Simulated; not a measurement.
# Zr2Cr4, PBE: a self-consistent calculation at fixed positions

Program: an electronic-structure code (development build), plane waves with its own PAW datasets. The cell matches entry 1524738 of the Crystallography Open Database, at 0.978 times its volume per atom.

## Input

Lengths are in Å, energies in eV and positions fractional. Keys for the starting density, mixing and convergence are left out.

```yaml
crystal:
  lattice:
    - [0.0, 3.580658, 3.580658]
    - [3.580658, 0.0, 3.580658]
    - [3.580658, 3.580658, 0.0]
  atoms:
    - { symbol: Zr, position: [0.0, 0.0, 0.0] }
    - { symbol: Zr, position: [0.25, 0.25, 0.25] }
    - { symbol: Cr, position: [0.625, 0.625, 0.625] }
    - { symbol: Cr, position: [0.125, 0.625, 0.625] }
    - { symbol: Cr, position: [0.625, 0.625, 0.125] }
    - { symbol: Cr, position: [0.625, 0.125, 0.625] }
kpoints:
  mp_grid: { grid: [4, 4, 4], shift: [0.0, 0.0, 0.0] }
magnetization:
  spin_polarized: false
scf:
  occupations: { method: methfessel_paxton, width: 0.1696 }
  lower_state_search: "off"
hamiltonian:
  pseudopotentials: { kind: paw }
  xc: pbe
basis:
  ecutwfc: 420
```

## Result

- Free energy: -21878.9628 eV per cell, -3646.4938 eV per atom (its zero depends on the PAW datasets)
- Energy extrapolated to zero smearing: -21878.9691 eV per cell
- Valence electrons: 80
- k-points at the start of the run: 8
- Spin: not polarised

Electrons near each atom are the smooth valence density's integral over a sphere (radii in Å: Zr 1.40, Cr 1.40). The spheres may overlap, only waves up to 11 Å⁻¹ are summed, and the values aren't ionic charges.

| Atom | Electrons |
|---|---|
| Zr 1 | 10.15 |
| Zr 2 | 10.15 |
| Cr 3 | 13.71 |
| Cr 4 | 13.71 |
| Cr 5 | 13.71 |
| Cr 6 | 13.71 |

Long-wave Fourier components of the smooth valence density, as its integral over the cell times exp(-iG·r), in electrons:

| h k l | d, Å | Re | Im |
|---|---|---|---|
| 0 0 1 | 4.135 | -7.76 | 7.76 |
| 0 1 0 | 4.135 | -7.76 | 7.76 |
| 1 0 0 | 4.135 | -7.76 | 7.76 |
| 1 1 1 | 4.135 | -7.76 | -7.76 |
| 0 1 -1 | 2.532 | 9.43 | 0.00 |
| 1 0 -1 | 2.532 | 9.43 | 0.00 |
| 1 1 2 | 2.532 | 9.43 | 0.00 |
| 1 2 1 | 2.532 | 9.43 | 0.00 |
| 1 -1 0 | 2.532 | 9.43 | 0.00 |
| 2 1 1 | 2.532 | 9.43 | 0.00 |
| 0 1 2 | 2.159 | 13.7 | 13.7 |
| 0 2 1 | 2.159 | 13.7 | 13.7 |
| 1 0 2 | 2.159 | 13.7 | 13.7 |
| 1 2 2 | 2.159 | 13.7 | -13.7 |

This state isn't known to be the ground state.
